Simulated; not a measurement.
# Sr3PrBi2, r2SCAN: a self-consistent calculation at fixed positions

Program: an electronic-structure code (development build), plane waves with its own PAW datasets. The cell is a known structure type with other elements put in, then strained and with its atoms displaced. It was generated, and needn't be a real material.

## Input

Lengths are in Å, energies in eV and positions fractional. Keys for the starting density, mixing and convergence are left out.

```yaml
crystal:
  lattice:
    - [2.652082, 4.709055, -0.010427]
    - [-2.858012, 4.827948, 0.111854]
    - [-0.194797, 0.093286, 8.511908]
  atoms:
    - { symbol: Sr, position: [0.326549, 0.328394, 0.623768] }
    - { symbol: Sr, position: [0.655839, 0.657137, 0.367741] }
    - { symbol: Sr, position: [0.020114, 0.958642, 0.495479] }
    - { symbol: Pr, position: [0.028382, 0.010882, 0.016024] }
    - { symbol: Bi, position: [0.367232, 0.309425, 0.242747] }
    - { symbol: Bi, position: [0.634781, 0.680682, 0.760344] }
kpoints:
  mp_grid: { grid: [4, 4, 2], shift: [0.5, 0.0, 0.5] }
magnetization:
  spin_polarized: false
scf:
  occupations: { method: fermi_dirac }
  lower_state_search: standard
hamiltonian:
  pseudopotentials: { kind: paw }
  xc: r2scan
basis:
  ecutwfc: 500
```

## Result

- Free energy: -42436.6878 eV per cell, -7072.7813 eV per atom (its zero depends on the PAW datasets)
- Energy extrapolated to zero smearing: -42436.3996 eV per cell
- Valence electrons: 73
- k-points at the start of the run: 16
- Spin: not polarised

Electrons near each atom are the smooth valence density's integral over a sphere (radii in Å: Sr 1.40, Pr 1.40, Bi 1.40). The spheres may overlap, only waves up to 11 Å⁻¹ are summed, and the values aren't ionic charges.

| Atom | Electrons |
|---|---|
| Sr 1 | 8.14 |
| Sr 2 | 8.15 |
| Sr 3 | 8.14 |
| Pr 4 | 10.31 |
| Bi 5 | 12.97 |
| Bi 6 | 12.95 |

Long-wave Fourier components of the smooth valence density, as its integral over the cell times exp(-iG·r), in electrons:

| h k l | d, Å | Re | Im |
|---|---|---|---|
| 0 0 1 | 8.504 | -8.17 | -1.75 |
| 0 1 0 | 4.855 | -0.59 | 0.58 |
| 1 1 0 | 4.764 | -0.82 | -2.19 |
| 1 0 0 | 4.680 | -6.81 | -2.72 |
| 0 1 1 | 4.309 | -5.86 | -2.78 |
| 0 0 2 | 4.252 | -7.54 | -0.88 |
| 1 1 1 | 4.193 | 16.3 | -3.98 |
| 1 0 -1 | 4.149 | 13.4 | 0.32 |
| 0 1 -1 | 4.129 | 17.5 | -0.45 |
| 1 1 -1 | 4.121 | -5.93 | -1.56 |
| 1 0 1 | 4.053 | -2.95 | -0.33 |
| 0 1 2 | 3.280 | 7.30 | -0.92 |
| 1 1 2 | 3.205 | 27.8 | -0.29 |
| 1 0 -2 | 3.192 | 32.0 | -0.54 |

This state isn't known to be the ground state.
